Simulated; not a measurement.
# S4Cr2Li2, r2SCAN: a self-consistent calculation at fixed positions

Program: an electronic-structure code (development build), plane waves with its own PAW datasets. The cell is a known structure type with other elements put in, at an estimated volume. It was generated, and needn't be a real material.

## Input

Lengths are in Å, energies in eV and positions fractional. Keys for the starting density, mixing and convergence are left out.

```yaml
crystal:
  lattice:
    - [2.99546617, 1.60732306, 0.0]
    - [-2.99546617, 4.82196919, 0.0]
    - [-0.79505221, 1.60732306, -5.88527561]
  atoms:
    - { symbol: S, position: [0.0195, 0.2585, 0.205] }
    - { symbol: S, position: [0.5195, 0.7585, 0.205] }
    - { symbol: S, position: [0.4805, 0.2415, 0.795] }
    - { symbol: S, position: [0.9805, 0.7415, 0.795] }
    - { symbol: Cr, position: [0.0, 0.0, 0.0], spin: 3.0 }
    - { symbol: Cr, position: [0.5, 0.5, 0.0], spin: 3.0 }
    - { symbol: Li, position: [0.0, 0.5, 0.5] }
    - { symbol: Li, position: [0.5, 0.0, 0.5] }
kpoints:
  mp_grid: { grid: [5, 4, 3], shift: [0.0, 0.5, 0.5] }
magnetization:
  spin_polarized: true
scf:
  occupations: { method: fermi_dirac }
hamiltonian:
  pseudopotentials: { kind: paw }
  xc: r2scan
basis:
  ecutwfc: 500
```

## Result

- Free energy: -10807.2328 eV per cell, -1350.9041 eV per atom (its zero depends on the PAW datasets)
- Energy extrapolated to zero smearing: -10807.2323 eV per cell
- Valence electrons: 58
- k-points at the start of the run: 30
- Spin: collinear
- Total spin moment of the cell: about 6.0 μB

Electrons near each atom are the smooth valence density's integral over a sphere (radii in Å: S 1.32, Cr 1.40, Li 1.40). The spheres may overlap, only waves up to 11 Å⁻¹ are summed, and the values aren't ionic charges. The spin moments are the program's own, from other spheres that don't overlap.

| Atom | Electrons | Spin moment, μB |
|---|---|---|
| S 1 | 5.72 | 0.01 |
| S 2 | 5.72 | 0.01 |
| S 3 | 5.72 | 0.01 |
| S 4 | 5.72 | 0.01 |
| Cr 5 | 14.12 | 2.50 |
| Cr 6 | 14.12 | 2.50 |
| Li 7 | 2.72 | 0.00 |
| Li 8 | 2.72 | 0.00 |

Long-wave Fourier components of the smooth valence density, as the integral over the cell of the density times exp(-iG·r), in electrons:

| h k l | d, Å | Re | Im |
|---|---|---|---|
| 0 0 1 | 5.885 | 25.2 | 0.00 |
| 1 -1 0 | 2.969 | 15.8 | 0.00 |
| 0 0 2 | 2.943 | 13.4 | 0.00 |
| 1 -1 -1 | 2.806 | 12.5 | 0.00 |
| 0 2 1 | 2.789 | 12.7 | 0.00 |
| 1 1 0 | 2.789 | 12.7 | 0.00 |
| 0 2 0 | 2.710 | 12.1 | 0.00 |
| 1 1 1 | 2.710 | 12.1 | 0.00 |
| 1 -1 1 | 2.518 | 27.2 | 0.00 |
| 0 2 2 | 2.366 | 24.4 | 0.00 |
| 1 1 -1 | 2.366 | 24.4 | 0.00 |
| 1 -1 -2 | 2.245 | 8.53 | 0.00 |
| 0 2 -1 | 2.227 | 9.70 | 0.00 |
| 1 1 2 | 2.227 | 9.71 | 0.00 |

This state isn't known to be the ground state.
